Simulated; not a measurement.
# O3Ni2K2, PBEsol: a self-consistent calculation at fixed positions

Program: an electronic-structure code (development build), plane waves with its own PAW datasets. The cell is a known structure type with other elements put in, at an estimated volume. It was generated, and needn't be a real material.

## Input

Lengths are in Å, energies in eV and positions fractional. Keys for the starting density, mixing and convergence are left out.

```yaml
crystal:
  lattice:
    - [2.764793, 1.596254, 4.400513]
    - [-2.764793, 1.596254, 4.400513]
    - [0.0, -3.192509, 4.400513]
  atoms:
    - { symbol: O, position: [0.0, 0.0, 0.5] }
    - { symbol: O, position: [0.5, 0.0, 0.0] }
    - { symbol: O, position: [0.0, 0.5, 0.0] }
    - { symbol: Ni, position: [0.24013, 0.24013, 0.24013], spin: 2, spin_axis: [0.0, -0.58723, 0.80942] }
    - { symbol: Ni, position: [0.75987, 0.75987, 0.75987], spin: -2, spin_axis: [0.0, -0.58723, 0.80942] }
    - { symbol: K, position: [0.0, 0.0, 0.0] }
    - { symbol: K, position: [0.5, 0.5, 0.5] }
kpoints:
  mp_grid: { grid: [4, 4, 4], shift: [0.0, 0.0, 0.0] }
magnetization:
  noncollinear: true
  spin_orbit: false
scf:
  occupations: { method: fermi_dirac }
hamiltonian:
  pseudopotentials: { kind: paw }
  xc: pbesol
basis:
  ecutwfc: 420
```

## Result

- Free energy: -16321.2161 eV per cell, -2331.6023 eV per atom (its zero depends on the PAW datasets)
- Energy extrapolated to zero smearing: -16321.1159 eV per cell
- Valence electrons: 72
- k-points at the start of the run: 13
- Spin: spinor wavefunctions
- Total spin moment of the cell: about (0.0, 0.0, 0.0) μB

Electrons near each atom are the smooth valence density's integral over a sphere (radii in Å: O 0.95, Ni 1.38, K 1.40). The spheres may overlap, only waves up to 11 Å⁻¹ are summed, and the values aren't ionic charges. The spin moments are the program's own, under a smooth weight round each atom that overlaps its neighbours', so an atom can show some of a neighbour's spin and they needn't add up to the total.

| Atom | Electrons | Spin moment (x, y, z), μB |
|---|---|---|
| O 1 | 5.58 | 0.00, 0.00, 0.00 |
| O 2 | 5.58 | 0.00, 0.00, 0.00 |
| O 3 | 5.58 | 0.00, 0.00, 0.00 |
| Ni 4 | 18.02 | 0.00, -0.35, 0.48 |
| Ni 5 | 18.02 | 0.00, 0.35, -0.48 |
| K 6 | 7.90 | 0.00, 0.00, 0.00 |
| K 7 | 7.88 | 0.00, 0.00, 0.00 |

Long-wave Fourier components of the smooth valence density, as its integral over the cell times exp(-iG·r), in electrons:

| h k l | d, Å | Re | Im |
|---|---|---|---|
| 0 0 1 | 4.502 | 7.34 | 0.00 |
| 0 1 0 | 4.502 | 7.34 | 0.00 |
| 1 0 0 | 4.502 | 7.34 | 0.00 |
| 1 1 1 | 4.401 | -21.8 | 0.00 |
| 0 1 1 | 3.876 | -22.3 | 0.00 |
| 1 0 1 | 3.876 | -22.3 | 0.00 |
| 1 1 0 | 3.876 | -22.3 | 0.00 |
| 0 1 -1 | 2.765 | 31.0 | 0.00 |
| 1 0 -1 | 2.765 | 31.0 | 0.00 |
| 1 -1 0 | 2.765 | 31.0 | 0.00 |
| 1 1 2 | 2.717 | 29.9 | 0.00 |
| 1 2 1 | 2.717 | 29.9 | 0.00 |
| 2 1 1 | 2.717 | 29.9 | 0.00 |
| 1 -1 1 | 2.356 | -9.45 | 0.00 |

This state isn't known to be the ground state.
